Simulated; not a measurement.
# TmSbBa2O6, r2SCAN +U: a self-consistent calculation at fixed positions

Program: an electronic-structure code (development build), plane waves with its own PAW datasets. The cell is a known structure type with other elements put in, at an estimated volume. It was generated, and needn't be a real material.

## Input

Lengths are in Å, energies in eV and positions fractional. Keys for the starting density, mixing and convergence are left out.

```yaml
crystal:
  lattice:
    - [0.0, 4.26952761, 4.26952761]
    - [4.26952761, 0.0, 4.26952761]
    - [4.26952761, 4.26952761, 0.0]
  symmetry: { detect: false, time_reversal: true }
  atoms:
    - { symbol: Tm, position: [0.0, 0.0, 0.0], spin: 2.0 }
    - { symbol: Sb, position: [0.5, 0.5, 0.5] }
    - { symbol: Ba, position: [0.25, 0.25, 0.25] }
    - { symbol: Ba, position: [0.75, 0.75, 0.75] }
    - { symbol: O, position: [0.73187577, 0.26812423, 0.26812423] }
    - { symbol: O, position: [0.26812423, 0.73187577, 0.73187577] }
    - { symbol: O, position: [0.26812423, 0.73187577, 0.26812423] }
    - { symbol: O, position: [0.73187577, 0.26812423, 0.73187577] }
    - { symbol: O, position: [0.26812423, 0.26812423, 0.73187577] }
    - { symbol: O, position: [0.73187577, 0.73187577, 0.26812423] }
kpoints:
  mp_grid: { grid: [4, 4, 4], shift: [0.0, 0.0, 0.0] }
magnetization:
  spin_polarized: true
scf:
  occupations: { method: gaussian, width: 0.0495 }
  lower_state_search: "off"
hamiltonian:
  pseudopotentials: { kind: paw }
  xc: r2scan
  hubbard:
    projectors: all-electron-ortho-atomic
    sites: [{ l: f, u_eff: 7.19, site: 0 }]
basis:
  ecutwfc: 500
```

## Result

- Free energy: -34775.4563 eV per cell, -3477.5456 eV per atom (its zero depends on the PAW datasets)
- Energy extrapolated to zero smearing: -34775.4563 eV per cell
- Valence electrons: 94
- k-points at the start of the run: 36
- Spin: collinear
- Total spin moment of the cell: about 2.0 μB

Electrons near each atom are the smooth valence density's integral over a sphere (radii in Å: Tm 1.40, Sb 1.40, Ba 1.40, O 0.95). The spheres may overlap, only waves up to 11 Å⁻¹ are summed, and the values aren't ionic charges. The spin moments are the program's own, from other spheres that don't overlap.

| Atom | Electrons | Spin moment, μB |
|---|---|---|
| Tm 1 | 20.75 | 1.99 |
| Sb 2 | 13.98 | 0.00 |
| Ba 3 | 7.35 | 0.00 |
| Ba 4 | 7.35 | 0.00 |
| O 5 | 5.74 | 0.00 |
| O 6 | 5.74 | 0.00 |
| O 7 | 5.74 | 0.00 |
| O 8 | 5.74 | 0.00 |
| O 9 | 5.74 | 0.00 |
| O 10 | 5.74 | 0.00 |

Eigenvalues of the Hubbard occupation matrices (spin up; spin down):

- Tm 1 4f: 1.00 1.00 1.00 1.00 1.00 1.00 1.00; 0.01 0.01 1.00 1.00 1.00 1.00 1.00

Long-wave Fourier components of the smooth valence density, as its integral over the cell times exp(-iG·r), in electrons:

| h k l | d, Å | Re | Im |
|---|---|---|---|
| 0 1 0 | 4.930 | 3.78 | 0.00 |
| 1 0 0 | 4.930 | 3.78 | 0.00 |
| 1 1 1 | 4.930 | 3.78 | 0.00 |
| 0 0 1 | 4.930 | 3.78 | 0.00 |
| 0 1 1 | 4.269 | 29.0 | 0.00 |
| 1 0 1 | 4.269 | 29.0 | 0.00 |
| 1 1 0 | 4.269 | 29.0 | 0.00 |
| 1 2 1 | 3.019 | 22.5 | 0.00 |
| 2 1 1 | 3.019 | 22.5 | 0.00 |
| 0 1 -1 | 3.019 | 22.5 | 0.00 |
| 1 0 -1 | 3.019 | 22.5 | 0.00 |
| 1 1 2 | 3.019 | 22.5 | 0.00 |
| 1 -1 0 | 3.019 | 22.5 | 0.00 |
| 0 2 1 | 2.575 | 7.37 | 0.00 |

This state isn't known to be the ground state. An open f shell has many self-consistent states, and a run often ends in a higher one.
